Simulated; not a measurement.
# Si2NdNi2, PBE: a self-consistent calculation at fixed positions

Program: an electronic-structure code (development build), plane waves with its own PAW datasets. The cell matches entry 1526937 of the Crystallography Open Database, at 0.965 times its volume per atom.

## Input

Lengths are in Å, energies in eV and positions fractional. Keys for the starting density, mixing and convergence are left out.

```yaml
crystal:
  lattice:
    - [-1.99047652, 1.99047652, 4.74541858]
    - [1.99047652, -1.99047652, 4.74541858]
    - [1.99047652, 1.99047652, -4.74541858]
  atoms:
    - { symbol: Si, position: [0.372, 0.372, 0.0], spin: 0.0 }
    - { symbol: Si, position: [0.628, 0.628, 0.0], spin: 0.0 }
    - { symbol: Nd, position: [0.0, 0.0, 0.0], spin: 3.0 }
    - { symbol: Ni, position: [0.25, 0.75, 0.5], spin: 2.0 }
    - { symbol: Ni, position: [0.75, 0.25, 0.5], spin: 2.0 }
kpoints:
  mp_grid: { grid: [5, 5, 6], shift: [0.5, 0.5, 0.0] }
magnetization:
  spin_polarized: true
scf:
  occupations: { method: gaussian, width: 0.0967 }
hamiltonian:
  pseudopotentials: { kind: paw }
  xc: pbe
basis:
  ecutwfc: 420
```

## Result

- Free energy: -20285.8202 eV per cell, -4057.1640 eV per atom (its zero depends on the PAW datasets)
- Energy extrapolated to zero smearing: -20285.8100 eV per cell
- Valence electrons: 58
- k-points at the start of the run: 48
- Spin: collinear
- Total spin moment of the cell: about 3.3 μB

Electrons near each atom are the smooth valence density's integral over a sphere (radii in Å: Si 1.40, Nd 1.40, Ni 1.38). The spheres may overlap, only waves up to 11 Å⁻¹ are summed, and the values aren't ionic charges. The spin moments are the program's own, from other spheres that don't overlap.

| Atom | Electrons | Spin moment, μB |
|---|---|---|
| Si 1 | 3.77 | 0.00 |
| Si 2 | 3.77 | 0.00 |
| Nd 3 | 11.64 | 3.10 |
| Ni 4 | 18.02 | 0.04 |
| Ni 5 | 18.02 | 0.04 |

Long-wave Fourier components of the smooth valence density, as its integral over the cell times exp(-iG·r), in electrons:

| h k l | d, Å | Re | Im |
|---|---|---|---|
| 1 1 -1 | 4.745 | -22.1 | 0.00 |
| 0 1 -1 | 3.671 | 5.79 | 0.00 |
| 1 0 0 | 3.671 | 5.79 | 0.00 |
| 0 1 0 | 3.671 | 5.79 | 0.00 |
| 1 0 -1 | 3.671 | 5.79 | 0.00 |
| 0 0 1 | 2.815 | -18.7 | 0.00 |
| 1 -1 0 | 2.815 | -18.7 | 0.00 |
| 1 2 -2 | 2.477 | 5.71 | 0.00 |
| 1 2 -1 | 2.477 | 5.71 | 0.00 |
| 2 1 -1 | 2.477 | 5.71 | 0.00 |
| 2 1 -2 | 2.477 | 5.71 | 0.00 |
| 0 2 -1 | 2.421 | 28.8 | 0.00 |
| 1 1 0 | 2.421 | 28.8 | 0.00 |
| 1 1 -2 | 2.421 | 28.8 | 0.00 |

This state isn't known to be the ground state. An open f shell has many self-consistent states, and a run often ends in a higher one.
